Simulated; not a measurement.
# Ga2Sb2Li2, PBE: a self-consistent calculation at fixed positions

Program: an electronic-structure code (development build), plane waves with its own PAW datasets. The cell is a known structure type with other elements put in, at an estimated volume. It was generated, and needn't be a real material.

## Input

Lengths are in Å, energies in eV and positions fractional. Keys for the starting density, mixing and convergence are left out.

```yaml
crystal:
  lattice:
    - [4.484028, 0.0, 0.0]
    - [-2.242014, 3.883287, 0.0]
    - [0.0, 0.0, 7.285069]
  atoms:
    - { symbol: Ga, position: [0.3333, 0.6667, 0.059] }
    - { symbol: Ga, position: [0.6666, 0.3333, 0.559] }
    - { symbol: Sb, position: [0.3333, 0.6667, 0.444] }
    - { symbol: Sb, position: [0.6666, 0.3333, 0.944] }
    - { symbol: Li, position: [0.0, 0.0, 0.247] }
    - { symbol: Li, position: [0.0, 0.0, 0.747] }
kpoints:
  mp_grid: { grid: [5, 5, 3], shift: [0.0, 0.0, 0.0] }
magnetization:
  spin_polarized: false
scf:
  occupations: { method: fermi_dirac, width: 0.0261 }
  lower_state_search: "off"
hamiltonian:
  pseudopotentials: { kind: paw }
  xc: pbe
basis:
  ecutwfc: 420
```

## Result

- Free energy: -20945.4110 eV per cell, -3490.9018 eV per atom (its zero depends on the PAW datasets)
- Energy extrapolated to zero smearing: -20945.4060 eV per cell
- Valence electrons: 62
- k-points at the start of the run: 24
- Spin: not polarised

Electrons near each atom are the smooth valence density's integral over a sphere (radii in Å: Ga 1.40, Sb 1.40, Li 1.40). The spheres may overlap, only waves up to 11 Å⁻¹ are summed, and the values aren't ionic charges.

| Atom | Electrons |
|---|---|
| Ga 1 | 12.03 |
| Ga 2 | 12.03 |
| Sb 3 | 13.20 |
| Sb 4 | 13.20 |
| Li 5 | 2.53 |
| Li 6 | 2.53 |

Long-wave Fourier components of the smooth valence density, as its integral over the cell times exp(-iG·r), in electrons:

| h k l | d, Å | Re | Im |
|---|---|---|---|
| 0 1 0 | 3.883 | -16.8 | 0.00 |
| 1 0 0 | 3.883 | -16.8 | -0.01 |
| 1 -1 0 | 3.883 | -16.8 | -0.01 |
| 0 0 2 | 3.643 | 26.4 | -0.33 |
| 0 1 1 | 3.427 | 12.0 | -0.32 |
| 0 1 -1 | 3.427 | -12.0 | -0.32 |
| 1 0 1 | 3.427 | -12.0 | 0.32 |
| 1 0 -1 | 3.427 | 12.0 | 0.33 |
| 1 -1 1 | 3.427 | 12.0 | -0.32 |
| 1 -1 -1 | 3.427 | -12.0 | -0.33 |
| 0 1 2 | 2.657 | -15.6 | 0.46 |
| 0 1 -2 | 2.657 | -15.6 | -0.46 |
| 1 0 2 | 2.657 | -15.6 | 0.46 |
| 1 0 -2 | 2.657 | -15.6 | -0.47 |

This state isn't known to be the ground state.
